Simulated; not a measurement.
# Li2Se2Cl6F2, PBE: a self-consistent calculation at fixed positions

Program: an electronic-structure code (development build), plane waves with its own PAW datasets. The cell is disordered. It was generated, and needn't be a real material.

## Input

Lengths are in Å, energies in eV and positions fractional. Keys for the starting density, mixing and convergence are left out.

```yaml
crystal:
  lattice:
    - [6.080487, -1.069158, -0.766414]
    - [-0.116641, 6.685487, 0.474314]
    - [0.103811, 0.248287, 8.591604]
  atoms:
    - { symbol: Li, position: [0.680156, 0.256363, 0.349949] }
    - { symbol: Li, position: [0.142707, 0.215091, 0.178556] }
    - { symbol: Se, position: [0.745098, 0.06931, 0.753565] }
    - { symbol: Se, position: [0.250732, 0.551407, 0.860088] }
    - { symbol: Cl, position: [0.266505, 0.031659, 0.870482] }
    - { symbol: Cl, position: [0.610229, 0.525024, 0.628411] }
    - { symbol: Cl, position: [0.347598, 0.872629, 0.506729] }
    - { symbol: Cl, position: [0.155767, 0.264176, 0.55585] }
    - { symbol: F, position: [0.988163, 0.794059, 0.661011] }
    - { symbol: F, position: [0.398061, 0.611143, 0.29943] }
    - { symbol: Cl, position: [0.714045, 0.413418, 0.980217] }
    - { symbol: Cl, position: [0.644256, 0.886154, 0.105354] }
kpoints:
  mp_grid: { grid: [3, 3, 2], shift: [0.5, 0.5, 0.5] }
magnetization:
  spin_polarized: false
scf:
  occupations: { method: fermi_dirac }
  lower_state_search: "off"
hamiltonian:
  pseudopotentials: { kind: paw }
  xc: pbe
basis:
  ecutwfc: 420
```

## Result

- Free energy: -19434.3409 eV per cell, -1619.5284 eV per atom (its zero depends on the PAW datasets)
- Energy extrapolated to zero smearing: -19434.0528 eV per cell
- Valence electrons: 94
- k-points at the start of the run: 9
- Spin: not polarised

Electrons near each atom are the smooth valence density's integral over a sphere (radii in Å: Li 1.40, Se 1.40, Cl 1.28, F 0.96). The spheres may overlap, only waves up to 11 Å⁻¹ are summed, and the values aren't ionic charges.

| Atom | Electrons |
|---|---|
| Li 1 | 2.09 |
| Li 2 | 2.07 |
| Se 3 | 14.23 |
| Se 4 | 14.28 |
| Cl 5 | 5.93 |
| Cl 6 | 5.89 |
| Cl 7 | 5.89 |
| Cl 8 | 5.96 |
| F 9 | 6.46 |
| F 10 | 6.48 |
| Cl 11 | 5.98 |
| Cl 12 | 5.95 |

Long-wave Fourier components of the smooth valence density, as its integral over the cell times exp(-iG·r), in electrons:

| h k l | d, Å | Re | Im |
|---|---|---|---|
| 0 0 1 | 8.511 | 2.75 | 30.1 |
| 0 1 0 | 6.551 | -0.57 | 3.74 |
| 1 0 0 | 6.069 | -9.01 | -4.64 |
| 0 1 1 | 5.400 | -2.22 | 3.43 |
| 1 0 -1 | 5.191 | 0.01 | -6.80 |
| 0 1 -1 | 5.005 | -6.46 | -6.90 |
| 1 -1 0 | 4.939 | -3.90 | 19.6 |
| 1 0 1 | 4.725 | -3.88 | 10.8 |
| 1 -1 -1 | 4.557 | -3.56 | 9.95 |
| 0 0 2 | 4.256 | -10.3 | 4.22 |
| 1 1 0 | 4.086 | 13.9 | 10.6 |
| 1 -1 1 | 4.034 | -6.87 | 1.23 |
| 1 1 -1 | 3.709 | 16.5 | 1.15 |
| 0 1 2 | 3.704 | -3.94 | -12.2 |

This state isn't known to be the ground state.
